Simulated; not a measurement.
# Se2Na2Ti2, r2SCAN0: a self-consistent calculation at fixed positions

Program: an electronic-structure code (development build), plane waves with its own PAW datasets. The cell is a known structure type with other elements put in, at an estimated volume. It was generated, and needn't be a real material.

## Input

Lengths are in Å, energies in eV and positions fractional. Keys for the starting density, mixing and convergence are left out.

```yaml
crystal:
  lattice:
    - [4.14767429, 0.0, 0.0]
    - [0.0, 4.14767429, 0.0]
    - [0.0, 0.0, 6.89930224]
  atoms:
    - { symbol: Se, position: [0.25, 0.25, 0.723] }
    - { symbol: Se, position: [0.75, 0.75, 0.277] }
    - { symbol: Na, position: [0.25, 0.25, 0.151] }
    - { symbol: Na, position: [0.75, 0.75, 0.849] }
    - { symbol: Ti, position: [0.75, 0.25, 0.5], spin: 1.0 }
    - { symbol: Ti, position: [0.25, 0.75, 0.5], spin: -1.0 }
kpoints:
  mp_grid: { grid: [4, 4, 3], shift: [0, 0, 0] }
magnetization:
  spin_polarized: true
scf:
  occupations: { method: fermi_dirac, width: 0.0154 }
hamiltonian:
  pseudopotentials: { kind: paw }
  xc: r2scan0
basis:
  ecutwfc: 500
```

## Result

- Free energy: -18942.7514 eV per cell, -3157.1252 eV per atom (its zero depends on the PAW datasets)
- Energy extrapolated to zero smearing: -18942.7514 eV per cell
- Valence electrons: 74
- k-points at the start of the run: 12
- Spin: collinear
- Total spin moment of the cell: about -0.4 μB

Electrons near each atom are the smooth valence density's integral over a sphere (radii in Å: Se 1.40, Na 1.40, Ti 1.40). The spheres may overlap, only waves up to 11 Å⁻¹ are summed, and the values aren't ionic charges. The spin moments are the program's own, from other spheres that don't overlap.

| Atom | Electrons | Spin moment, μB |
|---|---|---|
| Se 1 | 15.29 | -0.01 |
| Se 2 | 15.29 | -0.01 |
| Na 3 | 8.35 | -0.02 |
| Na 4 | 8.35 | -0.02 |
| Ti 5 | 11.08 | 1.10 |
| Ti 6 | 11.09 | -1.24 |

Long-wave Fourier components of the smooth valence density, as its integral over the cell times exp(-iG·r), in electrons:

| h k l | d, Å | Re | Im |
|---|---|---|---|
| 0 0 1 | 6.899 | -16.9 | 0.00 |
| 0 1 1 | 3.555 | 12.2 | -0.01 |
| 0 1 -1 | 3.555 | -12.2 | -0.01 |
| 1 0 1 | 3.555 | 12.2 | 0.01 |
| 1 0 -1 | 3.555 | -12.2 | 0.01 |
| 0 0 2 | 3.450 | -10.7 | 0.00 |
| 1 1 0 | 2.933 | -20.4 | 0.00 |
| 1 -1 0 | 2.933 | 20.4 | 0.00 |
| 1 1 1 | 2.699 | -17.5 | 0.00 |
| 1 1 -1 | 2.699 | -17.5 | 0.00 |
| 1 -1 1 | 2.699 | 17.5 | 0.00 |
| 1 -1 -1 | 2.699 | 17.5 | 0.00 |
| 0 1 2 | 2.652 | -18.5 | 0.01 |
| 0 1 -2 | 2.652 | 18.5 | 0.01 |

This state isn't known to be the ground state.
